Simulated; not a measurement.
# Cu4Pb2, PBE: a self-consistent calculation at fixed positions

Program: an electronic-structure code (development build), plane waves with its own PAW datasets. The cell is a known structure type with other elements put in, then strained and with its atoms displaced. It was generated, and needn't be a real material.

## Input

Lengths are in Å, energies in eV and positions fractional. Keys for the starting density, mixing and convergence are left out.

```yaml
crystal:
  lattice:
    - [-2.135123, 3.541977, 3.75362]
    - [4.220655, -0.042791, 0.011255]
    - [2.066485, 3.542114, -3.79431]
  atoms:
    - { symbol: Cu, position: [0.218018, 0.188805, 0.896474] }
    - { symbol: Cu, position: [0.591073, 0.092026, 0.294895] }
    - { symbol: Cu, position: [0.769865, 0.839403, 0.114816] }
    - { symbol: Cu, position: [0.386559, 0.86721, 0.688933] }
    - { symbol: Pb, position: [0.782174, 0.542705, 0.691982] }
    - { symbol: Pb, position: [0.228115, 0.470628, 0.283681] }
kpoints:
  mp_grid: { grid: [4, 5, 4], shift: [0.5, 0.0, 0.5] }
magnetization:
  spin_polarized: false
scf:
  occupations: { method: fermi_dirac }
  lower_state_search: "off"
hamiltonian:
  pseudopotentials: { kind: paw }
  xc: pbe
basis:
  ecutwfc: 420
```

## Result

- Free energy: -50311.7123 eV per cell, -8385.2854 eV per atom (its zero depends on the PAW datasets)
- Energy extrapolated to zero smearing: -50311.6737 eV per cell
- Valence electrons: 104
- k-points at the start of the run: 40
- Spin: not polarised

Electrons near each atom are the smooth valence density's integral over a sphere (radii in Å: Cu 1.40, Pb 1.40). The spheres may overlap, only waves up to 11 Å⁻¹ are summed, and the values aren't ionic charges.

| Atom | Electrons |
|---|---|
| Cu 1 | 18.43 |
| Cu 2 | 18.58 |
| Cu 3 | 18.43 |
| Cu 4 | 18.49 |
| Pb 5 | 12.00 |
| Pb 6 | 12.04 |

Long-wave Fourier components of the smooth valence density, as its integral over the cell times exp(-iG·r), in electrons:

| h k l | d, Å | Re | Im |
|---|---|---|---|
| 0 0 1 | 5.198 | 9.14 | -2.00 |
| 1 0 0 | 5.139 | -18.2 | -1.84 |
| 1 0 -1 | 3.779 | -9.21 | -3.14 |
| 0 1 0 | 3.692 | 20.7 | 2.54 |
| 1 -1 -1 | 3.677 | 11.6 | 2.62 |
| 1 -1 0 | 3.657 | -0.62 | 5.65 |
| 0 1 1 | 3.594 | 3.00 | -8.35 |
| 1 0 1 | 3.541 | 31.7 | 2.41 |
| 0 1 -1 | 2.642 | 10.4 | 0.33 |
| 2 -1 -1 | 2.615 | -18.1 | -3.79 |
| 1 -1 -2 | 2.606 | 23.2 | -4.72 |
| 1 1 0 | 2.603 | -32.6 | 0.28 |
| 0 0 2 | 2.599 | -26.3 | -4.15 |
| 1 -1 1 | 2.586 | 44.0 | 3.25 |

This state isn't known to be the ground state.
